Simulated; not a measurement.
# Rh2Si2Er, a composed functional: a self-consistent calculation at fixed positions

Program: an electronic-structure code (development build), plane waves with its own PAW datasets. The cell is a known structure type with other elements put in, at an estimated volume. It was generated, and needn't be a real material.

## Input

Lengths are in Å, energies in eV and positions fractional. Keys for the starting density, mixing and convergence are left out.

```yaml
crystal:
  lattice:
    - [0.0, 3.960191, 0.0]
    - [3.960191, 0.0, 0.0]
    - [1.980095, 1.980095, -4.814151]
  atoms:
    - { symbol: Rh, position: [0.75, 0.25, 0.5] }
    - { symbol: Rh, position: [0.25, 0.75, 0.5] }
    - { symbol: Si, position: [0.375, 0.375, 0.25] }
    - { symbol: Si, position: [0.625, 0.625, 0.75] }
    - { symbol: Er, position: [0.0, 0.0, 0.0] }
kpoints:
  mp_grid: { grid: [5, 5, 4], shift: [0.0, 0.0, 0.5] }
magnetization:
  spin_polarized: false
scf:
  occupations: { method: fermi_dirac }
  lower_state_search: standard
hamiltonian:
  pseudopotentials: { kind: paw }
  xc: { exchange: r2scan, correlation: pbe }
basis:
  ecutwfc: 500
```

## Result

- Free energy: -26207.5773 eV per cell, -5241.5155 eV per atom (its zero depends on the PAW datasets)
- Energy extrapolated to zero smearing: -26207.3891 eV per cell
- Valence electrons: 64
- k-points at the start of the run: 50 (the crystal's symmetry wasn't imposed)
- Spin: not polarised

Electrons near each atom are the smooth valence density's integral over a sphere (radii in Å: Rh 1.40, Si 1.40, Er 1.40). The spheres may overlap, only waves up to 11 Å⁻¹ are summed, and the values aren't ionic charges.

| Atom | Electrons |
|---|---|
| Rh 1 | 16.84 |
| Rh 2 | 16.84 |
| Si 3 | 4.22 |
| Si 4 | 4.22 |
| Er 5 | 20.03 |

Long-wave Fourier components of the smooth valence density, as its integral over the cell times exp(-iG·r), in electrons:

| h k l | d, Å | Re | Im |
|---|---|---|---|
| 0 0 1 | 4.814 | -9.92 | 0.00 |
| 0 1 0 | 3.663 | 13.8 | 0.00 |
| 1 0 0 | 3.663 | 13.8 | 0.00 |
| 0 1 1 | 3.663 | 13.8 | 0.00 |
| 1 0 1 | 3.663 | 13.8 | 0.00 |
| 1 -1 0 | 2.800 | -4.64 | 0.00 |
| 1 1 1 | 2.800 | -4.64 | 0.00 |
| 0 1 -1 | 2.493 | 13.4 | 0.00 |
| 1 0 -1 | 2.493 | 13.4 | 0.00 |
| 0 1 2 | 2.493 | 13.4 | 0.00 |
| 1 0 2 | 2.493 | 13.4 | 0.00 |
| 1 1 0 | 2.421 | 29.6 | 0.00 |
| 1 -1 1 | 2.421 | 29.6 | 0.00 |
| 1 -1 -1 | 2.421 | 29.6 | 0.00 |

This state isn't known to be the ground state.
